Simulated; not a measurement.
# AuTmSn, PBE +U: a self-consistent calculation at fixed positions

Program: an electronic-structure code (development build), plane waves with its own PAW datasets. The cell is strained, with displaced atoms. It was generated, and needn't be a real material.

## Input

Lengths are in Å, energies in eV and positions fractional. Keys for the starting density, mixing and convergence are left out.

```yaml
crystal:
  lattice:
    - [0.009333, 3.38591, 3.379524]
    - [3.303496, 0.033831, 3.355027]
    - [3.31336, 3.371277, 0.023967]
  atoms:
    - { symbol: Au, position: [0.203946, 0.262392, 0.277785] }
    - { symbol: Tm, position: [0.497116, 0.519221, 0.512488], spin: 2.0 }
    - { symbol: Sn, position: [0.97352, 0.97713, 0.061936] }
kpoints:
  mp_grid: { grid: [5, 5, 5], shift: [0.0, 0.0, 0.0] }
magnetization:
  spin_polarized: true
scf:
  occupations: { method: fermi_dirac, width: 0.0173 }
hamiltonian:
  pseudopotentials: { kind: paw }
  xc: pbe
  hubbard:
    projectors: all-electron-ortho-atomic
    sites: [{ species: Tm, l: f, u_eff: 7.11 }]
basis:
  ecutwfc: 420
```

## Result

- Free energy: -32086.2091 eV per cell, -10695.4030 eV per atom (its zero depends on the PAW datasets)
- Energy extrapolated to zero smearing: -32086.2079 eV per cell
- Valence electrons: 56
- k-points at the start of the run: 63
- Spin: collinear
- Total spin moment of the cell: about 1.1 μB

Electrons near each atom are the smooth valence density's integral over a sphere (radii in Å: Au 1.40, Tm 1.40, Sn 1.40). The spheres may overlap, only waves up to 11 Å⁻¹ are summed, and the values aren't ionic charges. The spin moments are the program's own, from other spheres that don't overlap.

| Atom | Electrons | Spin moment, μB |
|---|---|---|
| Au 1 | 18.00 | 0.00 |
| Tm 2 | 21.06 | 1.03 |
| Sn 3 | 12.30 | 0.01 |

Eigenvalues of the Hubbard occupation matrices (spin up; spin down):

- Tm 2 4f: 0.99 0.99 0.99 0.99 1.00 1.00 1.00; 0.00 0.98 0.99 0.99 0.99 0.99 0.99

Long-wave Fourier components of the smooth valence density, as its integral over the cell times exp(-iG·r), in electrons:

| h k l | d, Å | Re | Im |
|---|---|---|---|
| 1 1 1 | 3.882 | -8.40 | 16.6 |
| 1 0 0 | 3.868 | -4.21 | -12.2 |
| 0 0 1 | 3.846 | -11.2 | -16.1 |
| 0 1 0 | 3.831 | -9.16 | -10.4 |
| 1 0 1 | 3.361 | 12.8 | -4.46 |
| 1 1 0 | 3.355 | 12.7 | -1.70 |
| 0 1 1 | 3.304 | 12.7 | -2.29 |
| 2 1 1 | 2.392 | 28.6 | 1.28 |
| 1 1 2 | 2.363 | 27.8 | -7.61 |
| 0 1 -1 | 2.358 | 28.0 | 3.52 |
| 1 0 -1 | 2.354 | 26.9 | 8.67 |
| 1 2 1 | 2.354 | 28.2 | -3.98 |
| 1 -1 0 | 2.349 | 28.0 | 5.23 |
| 2 1 2 | 2.035 | -5.43 | -5.77 |

This state isn't known to be the ground state. An open f shell has many self-consistent states, and a run often ends in a higher one.
